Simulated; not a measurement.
# PdO2Ag2, PBEsol: a self-consistent calculation at fixed positions

Program: an electronic-structure code (development build), plane waves with its own PAW datasets. The cell is strained, with displaced atoms. It was generated, and needn't be a real material.

## Input

Lengths are in Å, energies in eV and positions fractional. Keys for the starting density, mixing and convergence are left out.

```yaml
crystal:
  lattice:
    - [0.007328, 2.980225, 0.018816]
    - [4.604414, 0.011097, -0.023612]
    - [2.331523, 1.464704, -4.945566]
  atoms:
    - { symbol: Pd, position: [0.990259, 0.007498, 0.995704] }
    - { symbol: O, position: [0.319624, 0.866839, 0.282413] }
    - { symbol: O, position: [0.636068, 0.119946, 0.712086] }
    - { symbol: Ag, position: [0.365496, 0.334017, 0.262636] }
    - { symbol: Ag, position: [0.654295, 0.616115, 0.70308] }
kpoints:
  mp_grid: { grid: [6, 4, 4], shift: [0.5, 0.5, 0.0] }
magnetization:
  spin_polarized: false
scf:
  occupations: { method: fermi_dirac, width: 0.0269 }
  lower_state_search: "off"
hamiltonian:
  pseudopotentials: { kind: paw }
  xc: pbesol
basis:
  ecutwfc: 420
```

## Result

- Free energy: -23068.4869 eV per cell, -4613.6974 eV per atom (its zero depends on the PAW datasets)
- Energy extrapolated to zero smearing: -23068.4868 eV per cell
- Valence electrons: 68
- k-points at the start of the run: 48
- Spin: not polarised

Electrons near each atom are the smooth valence density's integral over a sphere (radii in Å: Pd 1.40, O 0.95, Ag 1.40). The spheres may overlap, only waves up to 11 Å⁻¹ are summed, and the values aren't ionic charges.

| Atom | Electrons |
|---|---|
| Pd 1 | 17.58 |
| O 2 | 5.58 |
| O 3 | 5.55 |
| Ag 4 | 18.03 |
| Ag 5 | 17.99 |

Long-wave Fourier components of the smooth valence density, as its integral over the cell times exp(-iG·r), in electrons:

| h k l | d, Å | Re | Im |
|---|---|---|---|
| 0 0 1 | 4.943 | 6.78 | -0.26 |
| 0 1 1 | 4.190 | 0.75 | -5.07 |
| 0 1 0 | 4.157 | 2.23 | -3.36 |
| 1 0 0 | 2.863 | -8.40 | 0.99 |
| 1 0 1 | 2.843 | -10.7 | -0.67 |
| 0 1 2 | 2.693 | 21.7 | 6.81 |
| 0 1 -1 | 2.667 | 23.7 | 0.05 |
| 1 1 1 | 2.507 | 23.6 | 3.25 |
| 1 -1 0 | 2.496 | 23.4 | -4.36 |
| 0 0 2 | 2.471 | -16.6 | -3.98 |
| 0 2 1 | 2.302 | 33.8 | 8.33 |
| 1 -1 -1 | 2.243 | 7.68 | 2.21 |
| 1 1 0 | 2.241 | 5.91 | -0.03 |
| 1 1 2 | 2.232 | 7.37 | 0.04 |

This state isn't known to be the ground state.
